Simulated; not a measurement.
# O6NiTb2Mo, a composed functional: a self-consistent calculation at fixed positions

Program: an electronic-structure code (development build), plane waves with its own PAW datasets. The cell is a known structure type with other elements put in, at an estimated volume. It was generated, and needn't be a real material.

## Input

Lengths are in Å, energies in eV and positions fractional. Keys for the starting density, mixing and convergence are left out.

```yaml
crystal:
  lattice:
    - [0.0, 3.909129, 3.909129]
    - [3.909129, 0.0, 3.909129]
    - [3.909129, 3.909129, 0.0]
  atoms:
    - { symbol: O, position: [0.75, 0.25, 0.25] }
    - { symbol: O, position: [0.25, 0.75, 0.25] }
    - { symbol: O, position: [0.25, 0.75, 0.75] }
    - { symbol: O, position: [0.75, 0.25, 0.75] }
    - { symbol: O, position: [0.25, 0.25, 0.75] }
    - { symbol: O, position: [0.75, 0.75, 0.25] }
    - { symbol: Ni, position: [0.5, 0.5, 0.5] }
    - { symbol: Tb, position: [0.25, 0.25, 0.25] }
    - { symbol: Tb, position: [0.75, 0.75, 0.75] }
    - { symbol: Mo, position: [0.0, 0.0, 0.0] }
kpoints:
  mp_grid: { grid: [4, 4, 4], shift: [0.0, 0.0, 0.0] }
magnetization:
  spin_polarized: false
scf:
  occupations: { method: cold, width: 0.2949 }
hamiltonian:
  pseudopotentials: { kind: paw }
  xc: { exchange: r2scan, correlation: pbesol }
basis:
  ecutwfc: 500
```

## Result

- Free energy: -34178.0595 eV per cell, -3417.8060 eV per atom (its zero depends on the PAW datasets)
- Energy extrapolated to zero smearing: -34177.9099 eV per cell
- Valence electrons: 106
- k-points at the start of the run: 36 (the crystal's symmetry wasn't imposed)
- Spin: not polarised

Electrons near each atom are the smooth valence density's integral over a sphere (radii in Å: O 0.95, Ni 1.38, Tb 1.40, Mo 1.40). The spheres may overlap, only waves up to 11 Å⁻¹ are summed, and the values aren't ionic charges.

| Atom | Electrons |
|---|---|
| O 1 | 5.78 |
| O 2 | 5.78 |
| O 3 | 5.78 |
| O 4 | 5.78 |
| O 5 | 5.78 |
| O 6 | 5.78 |
| Ni 7 | 18.46 |
| Tb 8 | 16.61 |
| Tb 9 | 16.61 |
| Mo 10 | 13.57 |

Long-wave Fourier components of the smooth valence density, as its integral over the cell times exp(-iG·r), in electrons:

| h k l | d, Å | Re | Im |
|---|---|---|---|
| 0 0 1 | 4.514 | -5.34 | 0.00 |
| 0 1 0 | 4.514 | -5.34 | 0.00 |
| 1 0 0 | 4.514 | -5.34 | 0.00 |
| 1 1 1 | 4.514 | -5.34 | 0.00 |
| 0 1 1 | 3.909 | 7.30 | 0.00 |
| 1 0 1 | 3.909 | 7.30 | 0.00 |
| 1 1 0 | 3.909 | 7.30 | 0.00 |
| 1 2 1 | 2.764 | 33.1 | 0.00 |
| 2 1 1 | 2.764 | 33.1 | 0.00 |
| 0 1 -1 | 2.764 | 33.1 | 0.00 |
| 1 0 -1 | 2.764 | 33.1 | 0.00 |
| 1 1 2 | 2.764 | 33.1 | 0.00 |
| 1 -1 0 | 2.764 | 33.1 | 0.00 |
| 0 1 2 | 2.357 | -6.22 | 0.00 |

This state isn't known to be the ground state.
